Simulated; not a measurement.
# Cu2Cd2F8, PBE +U: a self-consistent calculation at fixed positions

Program: an electronic-structure code (development build), plane waves with its own PAW datasets. The cell is a crystal's, with a point defect. It was generated, and needn't be a real material.

## Input

Lengths are in Å, energies in eV and positions fractional. Keys for the starting density, mixing and convergence are left out.

```yaml
crystal:
  lattice:
    - [-0.043537, 5.349274, 0.071818]
    - [5.413188, -0.043537, -0.0364]
    - [2.720078, 2.583314, -5.241329]
  atoms:
    - { symbol: Cu, position: [0.265125, 0.267786, 0.494495] }
    - { symbol: Cd, position: [0.735297, 0.740259, 0.516865] }
    - { symbol: Cd, position: [0.520535, 0.045884, 0.983018] }
    - { symbol: Cu, position: [0.000441, 0.488076, 0.98702] }
    - { symbol: F, position: [0.791515, 0.307475, 0.736158] }
    - { symbol: F, position: [0.274395, 0.433614, 0.74756] }
    - { symbol: F, position: [0.44461, 0.929322, 0.774976] }
    - { symbol: F, position: [0.971492, 0.804437, 0.739048] }
    - { symbol: F, position: [0.700605, 0.569535, 0.241156] }
    - { symbol: F, position: [0.187613, 0.708216, 0.258595] }
    - { symbol: F, position: [0.050175, 0.18206, 0.256401] }
    - { symbol: F, position: [0.54509, 0.048201, 0.299248] }
kpoints:
  mp_grid: { grid: [4, 4, 4], shift: [0.5, 0.5, 0.0] }
magnetization:
  spin_polarized: true
scf:
  occupations: { method: fermi_dirac }
hamiltonian:
  pseudopotentials: { kind: paw }
  xc: pbe
  hubbard:
    projectors: all-electron-ortho-atomic
    sites: [{ species: Cu, l: d, u_eff: 3.43 }]
basis:
  ecutwfc: 420
```

## Result

- Free energy: -36220.2852 eV per cell, -3018.3571 eV per atom (its zero depends on the PAW datasets)
- Energy extrapolated to zero smearing: -36220.2196 eV per cell
- Valence electrons: 134
- k-points at the start of the run: 32
- Spin: collinear
- Total spin moment of the cell: about 0.2 μB

Electrons near each atom are the smooth valence density's integral over a sphere (radii in Å: Cu 1.40, Cd 1.40, F 0.96). The spheres may overlap, only waves up to 11 Å⁻¹ are summed, and the values aren't ionic charges. The spin moments are the program's own, from other spheres that don't overlap.

| Atom | Electrons | Spin moment, μB |
|---|---|---|
| Cu 1 | 17.82 | -0.50 |
| Cd 2 | 18.50 | 0.00 |
| Cd 3 | 19.88 | -0.04 |
| Cu 4 | 19.08 | 0.71 |
| F 5 | 6.91 | -0.01 |
| F 6 | 6.73 | 0.03 |
| F 7 | 6.76 | -0.03 |
| F 8 | 6.70 | 0.06 |
| F 9 | 6.67 | 0.05 |
| F 10 | 6.67 | -0.04 |
| F 11 | 6.68 | 0.04 |
| F 12 | 6.70 | -0.02 |

Long-wave Fourier components of the smooth valence density, as its integral over the cell times exp(-iG·r), in electrons:

| h k l | d, Å | Re | Im |
|---|---|---|---|
| 0 0 1 | 5.257 | -2.47 | 4.51 |
| 0 1 1 | 4.838 | 0.34 | -5.60 |
| 1 0 0 | 4.818 | -1.55 | 0.83 |
| 0 1 0 | 4.787 | -2.39 | -4.50 |
| 1 0 1 | 4.716 | 1.76 | 1.34 |
| 1 -1 0 | 3.834 | -9.47 | -1.56 |
| 1 1 1 | 3.774 | -8.41 | -1.74 |
| 1 -1 -1 | 3.141 | -54.5 | 2.00 |
| 1 1 0 | 3.080 | -54.9 | 4.45 |
| 1 -1 1 | 3.057 | -54.8 | -5.20 |
| 1 1 2 | 3.052 | -56.7 | -0.67 |
| 1 0 -1 | 2.968 | 4.80 | 2.23 |
| 0 1 2 | 2.960 | 1.03 | -1.57 |
| 0 1 -1 | 2.925 | 0.41 | -1.82 |

This state isn't known to be the ground state.
